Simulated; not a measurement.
# O8B4Co2, PBE: a self-consistent calculation at fixed positions

Program: an electronic-structure code (development build), plane waves with its own PAW datasets. The cell is a known structure type with other elements put in, then strained and with its atoms displaced. It was generated, and needn't be a real material.

## Input

Lengths are in Å, energies in eV and positions fractional. Keys for the starting density, mixing and convergence are left out.

```yaml
crystal:
  lattice:
    - [4.687211, 2.784398, 0.010116]
    - [4.700192, -2.806129, 0.009245]
    - [1.402996, -0.003931, -4.26938]
  atoms:
    - { symbol: O, position: [0.493551, 0.782272, 0.0113] }
    - { symbol: O, position: [0.194358, 0.480397, 0.466025] }
    - { symbol: O, position: [0.499464, 0.213094, 0.973583] }
    - { symbol: O, position: [0.800424, 0.50638, 0.51948] }
    - { symbol: B, position: [0.937714, 0.706944, 0.358697] }
    - { symbol: B, position: [0.313597, 0.088616, 0.128288] }
    - { symbol: B, position: [0.06647, 0.29739, 0.60659] }
    - { symbol: B, position: [0.719917, 0.925653, 0.88617] }
    - { symbol: Co, position: [0.343273, 0.638014, 0.770959] }
    - { symbol: Co, position: [0.656926, 0.324462, 0.26114] }
    - { symbol: O, position: [0.951742, 0.735055, 0.042509] }
    - { symbol: O, position: [0.237098, 0.077942, 0.418847] }
    - { symbol: O, position: [0.029087, 0.243299, 0.965086] }
    - { symbol: O, position: [0.768744, 0.954754, 0.530412] }
kpoints:
  mp_grid: { grid: [4, 4, 4], shift: [0.0, 0.0, 0.0] }
magnetization:
  spin_polarized: false
scf:
  occupations: { method: fermi_dirac }
  lower_state_search: "off"
hamiltonian:
  pseudopotentials: { kind: paw }
  xc: pbe
basis:
  ecutwfc: 420
```

## Result

- Free energy: -15416.5984 eV per cell, -1101.1856 eV per atom (its zero depends on the PAW datasets)
- Energy extrapolated to zero smearing: -15416.4302 eV per cell
- Valence electrons: 94
- k-points at the start of the run: 36
- Spin: not polarised

Electrons near each atom are the smooth valence density's integral over a sphere (radii in Å: O 0.95, B 1.15, Co 1.39). The spheres may overlap, only waves up to 11 Å⁻¹ are summed, and the values aren't ionic charges.

| Atom | Electrons |
|---|---|
| O 1 | 5.77 |
| O 2 | 6.02 |
| O 3 | 5.97 |
| O 4 | 5.94 |
| B 5 | 5.22 |
| B 6 | 5.43 |
| B 7 | 5.38 |
| B 8 | 4.49 |
| Co 9 | 16.44 |
| Co 10 | 16.61 |
| O 11 | 6.06 |
| O 12 | 6.15 |
| O 13 | 5.83 |
| O 14 | 5.90 |

Long-wave Fourier components of the smooth valence density, as its integral over the cell times exp(-iG·r), in electrons:

| h k l | d, Å | Re | Im |
|---|---|---|---|
| 0 1 0 | 4.747 | -12.6 | -3.51 |
| 1 0 0 | 4.729 | -9.51 | 0.44 |
| 1 1 0 | 4.462 | 11.6 | 3.35 |
| 0 0 1 | 4.272 | 1.41 | -2.29 |
| 1 1 1 | 3.715 | 2.36 | 1.07 |
| 0 1 1 | 3.474 | -14.5 | 0.27 |
| 1 0 1 | 3.466 | 9.44 | -3.12 |
| 0 1 -1 | 2.943 | 21.9 | 6.03 |
| 1 0 -1 | 2.939 | -22.2 | -1.34 |
| 1 -1 0 | 2.795 | -6.95 | 1.39 |
| 1 1 -1 | 2.696 | 2.63 | -1.77 |
| 1 2 0 | 2.631 | -16.6 | -2.27 |
| 2 1 0 | 2.621 | -19.7 | -0.36 |
| 1 2 1 | 2.578 | -24.6 | -3.83 |

This state isn't known to be the ground state.
